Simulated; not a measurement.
# CoS9Bi6, r2SCAN +U: a self-consistent calculation at fixed positions

Program: an electronic-structure code (development build), plane waves with its own PAW datasets. The cell is a known structure type with other elements put in, at an estimated volume. It was generated, and needn't be a real material.

## Input

Lengths are in Å, energies in eV and positions fractional. Keys for the starting density, mixing and convergence are left out.

```yaml
crystal:
  lattice:
    - [0.0, 4.053668, 0.0]
    - [6.938394, -2.026834, 0.0]
    - [1.92785, 0.0, -14.643442]
  atoms:
    - { symbol: Co, position: [0.5, 0.0, 0.5] }
    - { symbol: S, position: [0.0882, 0.1764, 0.7712] }
    - { symbol: S, position: [0.9118, 0.8236, 0.2288] }
    - { symbol: S, position: [0.2108, 0.4216, 0.1256] }
    - { symbol: S, position: [0.7892, 0.5784, 0.8744] }
    - { symbol: Bi, position: [0.4475, 0.895, 0.8124] }
    - { symbol: Bi, position: [0.5525, 0.105, 0.1876] }
    - { symbol: Bi, position: [0.1511, 0.3022, 0.932] }
    - { symbol: Bi, position: [0.8489, 0.6978, 0.068] }
    - { symbol: S, position: [0.1388, 0.2776, 0.5374] }
    - { symbol: S, position: [0.8612, 0.7224, 0.4626] }
    - { symbol: S, position: [0.5, 0.0, 0.0] }
    - { symbol: Bi, position: [0.2496, 0.4992, 0.3778] }
    - { symbol: Bi, position: [0.7504, 0.5008, 0.6222] }
    - { symbol: S, position: [0.3872, 0.7744, 0.6529] }
    - { symbol: S, position: [0.6128, 0.2256, 0.3471] }
kpoints:
  mp_grid: { grid: [5, 3, 2], shift: [0.0, 0.0, 0.0] }
magnetization:
  spin_polarized: false
scf:
  occupations: { method: fermi_dirac, width: 0.0349 }
  lower_state_search: "off"
hamiltonian:
  pseudopotentials: { kind: paw }
  xc: r2scan
  hubbard:
    projectors: all-electron-ortho-atomic
    sites: [{ species: Co, l: d, u_eff: 4.6 }]
basis:
  ecutwfc: 500
```

## Result

- Free energy: -87751.4716 eV per cell, -5484.4670 eV per atom (its zero depends on the PAW datasets)
- Energy extrapolated to zero smearing: -87751.4670 eV per cell
- Valence electrons: 161
- k-points at the start of the run: 16
- Spin: not polarised

Electrons near each atom are the smooth valence density's integral over a sphere (radii in Å: Co 1.39, S 1.32, Bi 1.40). The spheres may overlap, only waves up to 11 Å⁻¹ are summed, and the values aren't ionic charges.

| Atom | Electrons |
|---|---|
| Co 1 | 15.96 |
| S 2 | 5.24 |
| S 3 | 5.24 |
| S 4 | 5.22 |
| S 5 | 5.22 |
| Bi 6 | 12.62 |
| Bi 7 | 12.62 |
| Bi 8 | 12.63 |
| Bi 9 | 12.63 |
| S 10 | 5.21 |
| S 11 | 5.21 |
| S 12 | 5.25 |
| Bi 13 | 12.58 |
| Bi 14 | 12.58 |
| S 15 | 5.30 |
| S 16 | 5.30 |

Eigenvalues of the Hubbard occupation matrices (for one spin):

- Co 1 3d: 0.07 0.94 0.98 0.98 0.99

Long-wave Fourier components of the smooth valence density, as its integral over the cell times exp(-iG·r), in electrons:

| h k l | d, Å | Re | Im |
|---|---|---|---|
| 0 0 1 | 14.643 | -2.62 | 0.00 |
| 0 0 2 | 7.322 | 16.5 | 0.00 |
| 0 1 0 | 6.879 | 2.67 | 0.00 |
| 0 1 1 | 6.565 | -2.01 | 0.00 |
| 0 1 -1 | 5.935 | 7.09 | 0.00 |
| 0 1 2 | 5.376 | 4.17 | 0.00 |
| 0 0 3 | 4.881 | -17.8 | 0.00 |
| 0 1 -2 | 4.716 | -12.5 | 0.00 |
| 0 1 3 | 4.251 | -17.9 | 0.00 |
| 1 0 0 | 3.888 | -17.5 | 0.00 |
| 1 -1 0 | 3.888 | -17.5 | 0.00 |
| 1 0 1 | 3.793 | 17.0 | 0.00 |
| 1 -1 -1 | 3.793 | 16.9 | 0.00 |
| 0 1 -3 | 3.756 | -49.8 | 0.00 |

This state isn't known to be the ground state.
